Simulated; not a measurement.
# Cu2V2As2, HSE06: a self-consistent calculation at fixed positions

Program: an electronic-structure code (development build), plane waves with its own PAW datasets. The cell is a known structure type with other elements put in, at an estimated volume. It was generated, and needn't be a real material.

## Input

Lengths are in Å, energies in eV and positions fractional. Keys for the starting density, mixing and convergence are left out.

```yaml
crystal:
  lattice:
    - [3.718154, 0.0, 0.0]
    - [0.0, 3.718154, 0.0]
    - [0.0, 0.0, 6.4763]
  atoms:
    - { symbol: Cu, position: [0.0, 0.5, 0.351] }
    - { symbol: Cu, position: [0.5, 0.0, 0.649] }
    - { symbol: V, position: [0.0, 0.0, 0.0] }
    - { symbol: V, position: [0.5, 0.5, 0.0] }
    - { symbol: As, position: [0.0, 0.5, 0.727] }
    - { symbol: As, position: [0.5, 0.0, 0.273] }
kpoints:
  mp_grid: { grid: [3, 3, 2], shift: [0, 0, 0] }
magnetization:
  spin_polarized: false
scf:
  occupations: { method: gaussian, width: 0.0243 }
hamiltonian:
  pseudopotentials: { kind: paw }
  xc: hse06
basis:
  ecutwfc: 420
```

## Result

The hybrid ran on the mesh above. Its free energy and density were then corrected to a 5×5×3 mesh, by adding the change that a PBE run showed between the two meshes.

- Free energy: -28786.5292 eV per cell, -4797.7549 eV per atom (its zero depends on the PAW datasets)
- Valence electrons: 94
- k-points at the start of the run: 6
- Spin: not polarised

Electrons near each atom are the smooth valence density's integral over a sphere (radii in Å: Cu 1.40, V 1.40, As 1.40). The spheres may overlap, only waves up to 11 Å⁻¹ are summed, and the values aren't ionic charges.

| Atom | Electrons |
|---|---|
| Cu 1 | 18.57 |
| Cu 2 | 18.57 |
| V 3 | 12.33 |
| V 4 | 12.33 |
| As 5 | 14.37 |
| As 6 | 14.37 |

Long-wave Fourier components of the smooth valence density, as its integral over the cell times exp(-iG·r), in electrons:

| h k l | d, Å | Re | Im |
|---|---|---|---|
| 0 0 1 | 6.476 | -1.75 | 0.00 |
| 0 0 2 | 3.238 | -11.6 | 0.00 |
| 0 1 1 | 3.224 | 0.00 | 3.47 |
| 0 1 -1 | 3.224 | 0.00 | -3.47 |
| 1 0 1 | 3.224 | 0.00 | -3.47 |
| 1 0 -1 | 3.224 | 0.00 | 3.47 |
| 1 1 0 | 2.629 | -30.9 | 0.00 |
| 1 -1 0 | 2.629 | -30.9 | 0.00 |
| 0 1 2 | 2.442 | 0.00 | -20.2 |
| 0 1 -2 | 2.442 | 0.00 | 20.2 |
| 1 0 2 | 2.442 | 0.00 | 20.2 |
| 1 0 -2 | 2.442 | 0.00 | -20.2 |
| 1 1 1 | 2.436 | 31.9 | 0.00 |
| 1 1 -1 | 2.436 | 31.9 | 0.00 |

This state isn't known to be the ground state.
